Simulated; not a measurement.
# As4Se6Sb, PBE with spin-orbit coupling: a self-consistent calculation at fixed positions

Program: an electronic-structure code (development build), plane waves with its own PAW datasets. The cell is a crystal's, with a point defect. It was generated, and needn't be a real material.

## Input

Lengths are in Å, energies in eV and positions fractional. Keys for the starting density, mixing and convergence are left out.

```yaml
crystal:
  lattice:
    - [0.025519, 3.929387, -0.028915]
    - [6.969895, -1.918958, 0.131429]
    - [0.685266, 0.077448, -9.814102]
  atoms:
    - { symbol: As, position: [0.18009, 0.394312, 0.855019] }
    - { symbol: As, position: [0.765687, 0.561244, 0.152197] }
    - { symbol: As, position: [0.613268, 0.22758, 0.564526] }
    - { symbol: As, position: [0.385527, 0.761052, 0.445553] }
    - { symbol: Se, position: [0.031963, 0.063313, 0.71125] }
    - { symbol: Se, position: [0.969845, 0.924364, 0.277324] }
    - { symbol: Se, position: [0.771298, 0.563658, 0.659506] }
    - { symbol: Se, position: [0.216663, 0.442753, 0.335574] }
    - { symbol: Se, position: [0.363182, 0.751976, 0.964009] }
    - { symbol: Se, position: [0.617617, 0.2643, 0.043386] }
    - { symbol: Sb, position: [0.410439, 0.88095, 0.655388] }
kpoints:
  mp_grid: { grid: [5, 3, 2], shift: [0.0, 0.0, 0.5] }
magnetization:
  noncollinear: true
  spin_orbit: true
scf:
  occupations: { method: fermi_dirac }
hamiltonian:
  pseudopotentials: { kind: paw_fr }
  xc: pbe
total_charge: 2
basis:
  ecutwfc: 420
```

## Result

- Free energy: -58739.9397 eV per cell, -5339.9945 eV per atom (its zero depends on the PAW datasets)
- Energy extrapolated to zero smearing: -58739.8520 eV per cell
- Valence electrons: 169
- k-points at the start of the run: 15
- Spin: spinor wavefunctions, with every site's spin moment under 0.01 μB

Electrons near each atom are the smooth valence density's integral over a sphere (radii in Å: As 1.40, Se 1.40, Sb 1.40). The spheres may overlap, only waves up to 11 Å⁻¹ are summed, and the values aren't ionic charges.

| Atom | Electrons |
|---|---|
| As 1 | 13.49 |
| As 2 | 13.65 |
| As 3 | 13.80 |
| As 4 | 13.98 |
| Se 5 | 15.23 |
| Se 6 | 14.58 |
| Se 7 | 14.80 |
| Se 8 | 14.72 |
| Se 9 | 14.61 |
| Se 10 | 14.76 |
| Sb 11 | 13.51 |

Long-wave Fourier components of the smooth valence density, as its integral over the cell times exp(-iG·r), in electrons:

| h k l | d, Å | Re | Im |
|---|---|---|---|
| 0 0 1 | 9.823 | -10.1 | 10.9 |
| 0 1 0 | 6.973 | -12.6 | 7.52 |
| 0 1 1 | 5.834 | -4.99 | 3.62 |
| 0 1 -1 | 5.550 | -21.9 | -17.8 |
| 0 0 2 | 4.912 | -6.35 | -15.0 |
| 0 1 2 | 4.119 | -12.3 | -9.47 |
| 0 1 -2 | 3.919 | -0.64 | 5.68 |
| 1 0 0 | 3.794 | -8.75 | -5.55 |
| 1 -1 0 | 3.770 | -8.91 | -0.09 |
| 1 0 1 | 3.574 | 5.33 | -2.94 |
| 1 -1 1 | 3.520 | -2.59 | -10.9 |
| 1 -1 -1 | 3.519 | 3.65 | 5.54 |
| 1 0 -1 | 3.505 | -3.97 | 7.20 |
| 0 2 0 | 3.487 | -1.27 | 14.0 |

This state isn't known to be the ground state.
